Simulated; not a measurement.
# Mg2Al2F10Tb6In2N2, PBE: a self-consistent calculation at fixed positions

Program: an electronic-structure code (development build), plane waves with its own PAW datasets. The cell is a stack of two films. It was generated, and needn't be a real material.

## Input

Lengths are in Å, energies in eV and positions fractional. Keys for the starting density, mixing and convergence are left out.

```yaml
crystal:
  lattice:
    - [4.891235, -0.112417, 0.026269]
    - [-0.044578, 4.74519, 0.056745]
    - [0.087717, 0.1883, 16.222868]
  atoms:
    - { symbol: Mg, position: [0.558759, 0.439294, 0.028416] }
    - { symbol: Mg, position: [0.83794, 0.214983, 0.227718] }
    - { symbol: Al, position: [0.076445, 0.956342, 0.023944] }
    - { symbol: Al, position: [0.325045, 0.694648, 0.223035] }
    - { symbol: F, position: [0.307741, 0.179345, 0.031328] }
    - { symbol: F, position: [0.54992, 0.924827, 0.225029] }
    - { symbol: F, position: [0.807626, 0.703244, 0.024881] }
    - { symbol: F, position: [0.091407, 0.47028, 0.223058] }
    - { symbol: F, position: [0.174988, 0.812685, 0.123299] }
    - { symbol: F, position: [0.456334, 0.579853, 0.318314] }
    - { symbol: F, position: [0.499874, 0.502611, 0.1733] }
    - { symbol: F, position: [0.774966, 0.242112, 0.360969] }
    - { symbol: F, position: [0.862805, 0.195825, 0.081314] }
    - { symbol: F, position: [0.120957, 0.914232, 0.281036] }
    - { symbol: Tb, position: [0.301576, 0.254766, 0.488621] }
    - { symbol: Tb, position: [0.250522, 0.252616, 0.759957] }
    - { symbol: Tb, position: [0.777453, 0.241928, 0.617281] }
    - { symbol: Tb, position: [0.792503, 0.235734, 0.898901] }
    - { symbol: Tb, position: [0.283461, 0.778387, 0.614079] }
    - { symbol: Tb, position: [0.268639, 0.751447, 0.898698] }
    - { symbol: In, position: [0.764662, 0.739981, 0.471409] }
    - { symbol: In, position: [0.794009, 0.737563, 0.749601] }
    - { symbol: "N", position: [0.272172, 0.243839, 0.621095] }
    - { symbol: "N", position: [0.313094, 0.239418, 0.895093] }
kpoints:
  mp_grid: { grid: [4, 4, 2], shift: [0.0, 0.5, 0.0] }
magnetization:
  spin_polarized: false
scf:
  occupations: { method: fermi_dirac }
  lower_state_search: "off"
hamiltonian:
  pseudopotentials: { kind: paw }
  xc: pbe
basis:
  ecutwfc: 420
```

## Result

- Free energy: -84615.0361 eV per cell, -3525.6265 eV per atom (its zero depends on the PAW datasets)
- Energy extrapolated to zero smearing: -84612.8537 eV per cell
- Valence electrons: 246
- k-points at the start of the run: 16
- Spin: not polarised

Electrons near each atom are the smooth valence density's integral over a sphere (radii in Å: Mg 1.40, Al 1.40, F 0.96, Tb 1.40, In 1.40, N 1.02). The spheres may overlap, only waves up to 11 Å⁻¹ are summed, and the values aren't ionic charges.

| Atom | Electrons |
|---|---|
| Mg 1 | 10.64 |
| Mg 2 | 9.87 |
| Al 3 | 5.47 |
| Al 4 | 9.05 |
| F 5 | 6.96 |
| F 6 | 6.92 |
| F 7 | 6.84 |
| F 8 | 6.97 |
| F 9 | 6.82 |
| F 10 | 6.76 |
| F 11 | 6.90 |
| F 12 | 6.62 |
| F 13 | 6.77 |
| F 14 | 6.79 |
| Tb 15 | 17.01 |
| Tb 16 | 17.14 |
| Tb 17 | 17.03 |
| Tb 18 | 17.13 |
| Tb 19 | 17.11 |
| Tb 20 | 17.21 |
| In 21 | 11.33 |
| In 22 | 11.60 |
| N 23 | 4.98 |
| N 24 | 4.85 |

Long-wave Fourier components of the smooth valence density, as its integral over the cell times exp(-iG·r), in electrons:

| h k l | d, Å | Re | Im |
|---|---|---|---|
| 0 0 1 | 16.219 | 8.26 | 17.1 |
| 0 0 2 | 8.109 | 1.98 | -12.6 |
| 0 0 3 | 5.406 | -4.01 | 31.6 |
| 1 0 0 | 4.890 | -5.16 | -12.6 |
| 0 1 0 | 4.742 | -2.96 | -26.1 |
| 1 0 1 | 4.696 | 16.3 | 6.20 |
| 1 0 -1 | 4.667 | -10.1 | 0.71 |
| 0 1 1 | 4.581 | 4.51 | 7.20 |
| 0 1 -1 | 4.522 | -12.1 | -2.99 |
| 1 0 2 | 4.208 | -12.4 | 2.84 |
| 1 0 -2 | 4.167 | -7.01 | 3.21 |
| 0 1 2 | 4.137 | -0.71 | -6.44 |
| 0 0 4 | 4.055 | 5.32 | 3.37 |
| 0 1 -2 | 4.051 | -2.73 | -4.16 |

This state isn't known to be the ground state.
